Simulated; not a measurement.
# CoN6C6H3, r2SCAN: a self-consistent calculation at fixed positions

Program: an electronic-structure code (development build), plane waves with its own PAW datasets. The cell is strained, with displaced atoms. It was generated, and needn't be a real material.

## Input

Lengths are in Å, energies in eV and positions fractional. Keys for the starting density, mixing and convergence are left out.

```yaml
crystal:
  lattice:
    - [6.500853, 0.031184, 0.10557]
    - [-3.22342, 5.297685, -0.143413]
    - [0.094159, -0.093336, 5.817155]
  atoms:
    - { symbol: Co, position: [0.000562, 2.7e-05, 0.997544] }
    - { symbol: "N", position: [0.374925, 0.000441, 0.321689] }
    - { symbol: "N", position: [0.001442, 0.377996, 0.318376] }
    - { symbol: "N", position: [0.624163, 0.620834, 0.325405] }
    - { symbol: "N", position: [0.997654, 0.624278, 0.678012] }
    - { symbol: "N", position: [0.628491, 0.000288, 0.680017] }
    - { symbol: "N", position: [0.375438, 0.375251, 0.677591] }
    - { symbol: C, position: [0.239404, 0.001986, 0.192902] }
    - { symbol: C, position: [0.998695, 0.23323, 0.190438] }
    - { symbol: C, position: [0.762895, 0.760588, 0.196843] }
    - { symbol: C, position: [0.001078, 0.759126, 0.806349] }
    - { symbol: C, position: [0.762901, 0.998196, 0.807248] }
    - { symbol: C, position: [0.237697, 0.238535, 0.806462] }
    - { symbol: H, position: [0.504591, 0.001, 0.500346] }
    - { symbol: H, position: [0.001116, 0.499128, 0.501565] }
    - { symbol: H, position: [0.498476, 0.500344, 0.497307] }
kpoints:
  mp_grid: { grid: [3, 4, 3], shift: [0.0, 0.0, 0.5] }
magnetization:
  spin_polarized: false
scf:
  occupations: { method: fermi_dirac }
  lower_state_search: "off"
hamiltonian:
  pseudopotentials: { kind: paw }
  xc: r2scan
basis:
  ecutwfc: 500
```

## Result

- Free energy: -8992.8179 eV per cell, -562.0511 eV per atom (its zero depends on the PAW datasets)
- Energy extrapolated to zero smearing: -8992.8179 eV per cell
- Valence electrons: 74
- k-points at the start of the run: 19
- Spin: not polarised

Electrons near each atom are the smooth valence density's integral over a sphere (radii in Å: Co 1.39, N 1.02, C 1.06, H 0.66). The spheres may overlap, only waves up to 11 Å⁻¹ are summed, and the values aren't ionic charges.

| Atom | Electrons |
|---|---|
| Co 1 | 18.53 |
| N 2 | 5.32 |
| N 3 | 5.49 |
| N 4 | 5.42 |
| N 5 | 5.61 |
| N 6 | 5.35 |
| N 7 | 5.43 |
| C 8 | 4.50 |
| C 9 | 4.83 |
| C 10 | 4.63 |
| C 11 | 5.00 |
| C 12 | 4.55 |
| C 13 | 4.70 |
| H 14 | 0.59 |
| H 15 | 0.72 |
| H 16 | 0.68 |

Long-wave Fourier components of the smooth valence density, as the integral over the cell of the density times exp(-iG·r), in electrons:

| h k l | d, Å | Re | Im |
|---|---|---|---|
| 0 0 1 | 5.812 | 8.42 | 0.26 |
| 1 0 0 | 5.570 | 18.6 | 0.03 |
| 1 -1 0 | 5.517 | 18.6 | -0.18 |
| 0 1 0 | 5.311 | 18.1 | -0.06 |
| 1 -1 1 | 4.095 | 18.3 | 0.36 |
| 1 0 1 | 4.043 | 18.6 | 0.11 |
| 1 0 -1 | 4.000 | 18.7 | -0.43 |
| 0 1 -1 | 3.987 | 18.8 | -0.41 |
| 1 -1 -1 | 3.914 | 18.2 | -0.17 |
| 0 1 1 | 3.857 | 18.3 | 0.06 |
| 2 -1 0 | 3.249 | -1.62 | -0.10 |
| 1 1 0 | 3.123 | -1.31 | 0.09 |
| 1 -2 0 | 3.095 | -1.26 | 0.33 |
| 0 0 2 | 2.906 | -8.22 | 0.41 |

This state isn't known to be the ground state. Spin polarisation was switched off, and a magnetic state may lie much lower.
